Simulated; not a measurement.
# Ni5Lu, HSE06: a self-consistent calculation at fixed positions

Program: an electronic-structure code (development build), plane waves with its own PAW datasets. The cell is a known structure type with other elements put in, then strained and with its atoms displaced. It was generated, and needn't be a real material.

## Input

Lengths are in Å, energies in eV and positions fractional. Keys for the starting density, mixing and convergence are left out.

```yaml
crystal:
  lattice:
    - [4.984649, -0.006763, -0.086169]
    - [-2.498181, 4.118332, 0.013009]
    - [-0.070576, -0.028444, 3.994843]
  atoms:
    - { symbol: Ni, position: [0.45061, 0.963297, 0.505969] }
    - { symbol: Ni, position: [0.417431, 0.495176, 0.459942] }
    - { symbol: Ni, position: [0.960622, 0.473935, 0.571996] }
    - { symbol: Lu, position: [0.023517, 0.029967, 0.059419] }
    - { symbol: Ni, position: [0.331249, 0.651959, 0.970468] }
    - { symbol: Ni, position: [0.687102, 0.418408, 0.016051] }
kpoints:
  mp_grid: { grid: [3, 3, 3], shift: [0, 0, 0] }
magnetization:
  spin_polarized: false
scf:
  occupations: { method: fermi_dirac }
hamiltonian:
  pseudopotentials: { kind: paw }
  xc: hse06
basis:
  ecutwfc: 420
```

## Result

The hybrid ran on the mesh above. Its free energy and density were then corrected to a 4×5×5 mesh, by adding the change that a PBE run showed between the two meshes.

- Free energy: -43919.9295 eV per cell, -7319.9883 eV per atom (its zero depends on the PAW datasets)
- Valence electrons: 115
- k-points at the start of the run: 14
- Spin: not polarised

Electrons near each atom are the smooth valence density's integral over a sphere (radii in Å: Ni 1.38, Lu 1.40). The spheres may overlap, only waves up to 11 Å⁻¹ are summed, and the values aren't ionic charges.

| Atom | Electrons |
|---|---|
| Ni 1 | 17.90 |
| Ni 2 | 18.18 |
| Ni 3 | 18.03 |
| Lu 4 | 22.92 |
| Ni 5 | 18.18 |
| Ni 6 | 17.88 |

Long-wave Fourier components of the smooth valence density, as its integral over the cell times exp(-iG·r), in electrons:

| h k l | d, Å | Re | Im |
|---|---|---|---|
| 1 -1 0 | 4.268 | -5.60 | 4.16 |
| 1 0 0 | 4.256 | -6.87 | -10.9 |
| 0 1 0 | 4.115 | -18.4 | 1.81 |
| 0 0 1 | 3.993 | 4.81 | -2.49 |
| 1 0 -1 | 2.968 | 16.9 | 4.82 |
| 1 -1 -1 | 2.949 | 23.9 | 11.7 |
| 0 1 -1 | 2.886 | 11.0 | 8.79 |
| 1 -1 1 | 2.884 | 21.1 | -21.1 |
| 1 0 1 | 2.859 | 15.7 | 7.47 |
| 0 1 1 | 2.845 | 4.70 | -7.54 |
| 2 -1 0 | 2.491 | 32.4 | -8.81 |
| 1 -2 0 | 2.406 | 22.5 | 6.54 |
| 1 1 0 | 2.400 | 24.2 | -15.7 |
| 2 -1 -1 | 2.147 | 40.0 | 15.8 |

This state isn't known to be the ground state.
